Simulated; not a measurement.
# CdRb2Se2O6, revPBE: a self-consistent calculation at fixed positions

Program: an electronic-structure code (development build), plane waves with its own PAW datasets. The cell is strained, with displaced atoms. It was generated, and needn't be a real material.

## Input

Lengths are in Å, energies in eV and positions fractional. Keys for the starting density, mixing and convergence are left out.

```yaml
crystal:
  lattice:
    - [5.746909, 0.033985, 0.005205]
    - [-2.844023, 4.955421, 0.004704]
    - [-2.85771, 1.650098, 6.593982]
  atoms:
    - { symbol: Cd, position: [0.00443, 0.008468, 0.004574] }
    - { symbol: Rb, position: [0.800785, 0.20084, 0.404838] }
    - { symbol: Rb, position: [0.197812, 0.80093, 0.587888] }
    - { symbol: Se, position: [0.62933, 0.372326, 0.886586] }
    - { symbol: Se, position: [0.369463, 0.623115, 0.120431] }
    - { symbol: O, position: [0.740522, 0.258578, 0.771388] }
    - { symbol: O, position: [0.741325, 0.718794, 0.767644] }
    - { symbol: O, position: [0.290154, 0.262384, 0.769892] }
    - { symbol: O, position: [0.255312, 0.748663, 0.233694] }
    - { symbol: O, position: [0.706761, 0.745857, 0.225894] }
    - { symbol: O, position: [0.257151, 0.28447, 0.229425] }
kpoints:
  mp_grid: { grid: [4, 4, 3], shift: [0.0, 0.0, 0.5] }
magnetization:
  spin_polarized: false
scf:
  occupations: { method: gaussian, width: 0.0138 }
  lower_state_search: "off"
hamiltonian:
  pseudopotentials: { kind: paw }
  xc: revpbe
basis:
  ecutwfc: 420
```

## Result

- Free energy: -29162.4180 eV per cell, -2651.1289 eV per atom (its zero depends on the PAW datasets)
- Energy extrapolated to zero smearing: -29162.4180 eV per cell
- Valence electrons: 106
- k-points at the start of the run: 26
- Spin: not polarised

Electrons near each atom are the smooth valence density's integral over a sphere (radii in Å: Cd 1.40, Rb 1.40, Se 1.40, O 0.95). The spheres may overlap, only waves up to 11 Å⁻¹ are summed, and the values aren't ionic charges.

| Atom | Electrons |
|---|---|
| Cd 1 | 18.61 |
| Rb 2 | 7.48 |
| Rb 3 | 7.47 |
| Se 4 | 16.97 |
| Se 5 | 17.04 |
| O 6 | 5.78 |
| O 7 | 5.73 |
| O 8 | 5.76 |
| O 9 | 5.73 |
| O 10 | 5.79 |
| O 11 | 5.80 |

Long-wave Fourier components of the smooth valence density, as its integral over the cell times exp(-iG·r), in electrons:

| h k l | d, Å | Re | Im |
|---|---|---|---|
| 0 0 1 | 6.594 | 31.3 | -1.22 |
| 1 0 0 | 4.852 | -1.20 | -0.56 |
| 0 1 0 | 4.819 | -1.13 | -1.09 |
| 1 -1 -1 | 4.802 | -0.50 | 0.47 |
| 1 0 -1 | 4.458 | 16.7 | 0.47 |
| 0 1 1 | 4.448 | 16.0 | -2.02 |
| 1 -1 0 | 4.427 | 16.0 | 0.47 |
| 1 0 1 | 3.522 | -16.3 | -0.24 |
| 0 1 -1 | 3.501 | -16.0 | -1.00 |
| 1 -1 -2 | 3.499 | -16.4 | 0.94 |
| 0 0 2 | 3.297 | -7.13 | -0.86 |
| 0 1 2 | 3.100 | 40.9 | -1.70 |
| 1 0 -2 | 3.098 | 41.4 | 0.78 |
| 1 -1 1 | 3.091 | 41.3 | 0.03 |

This state isn't known to be the ground state.
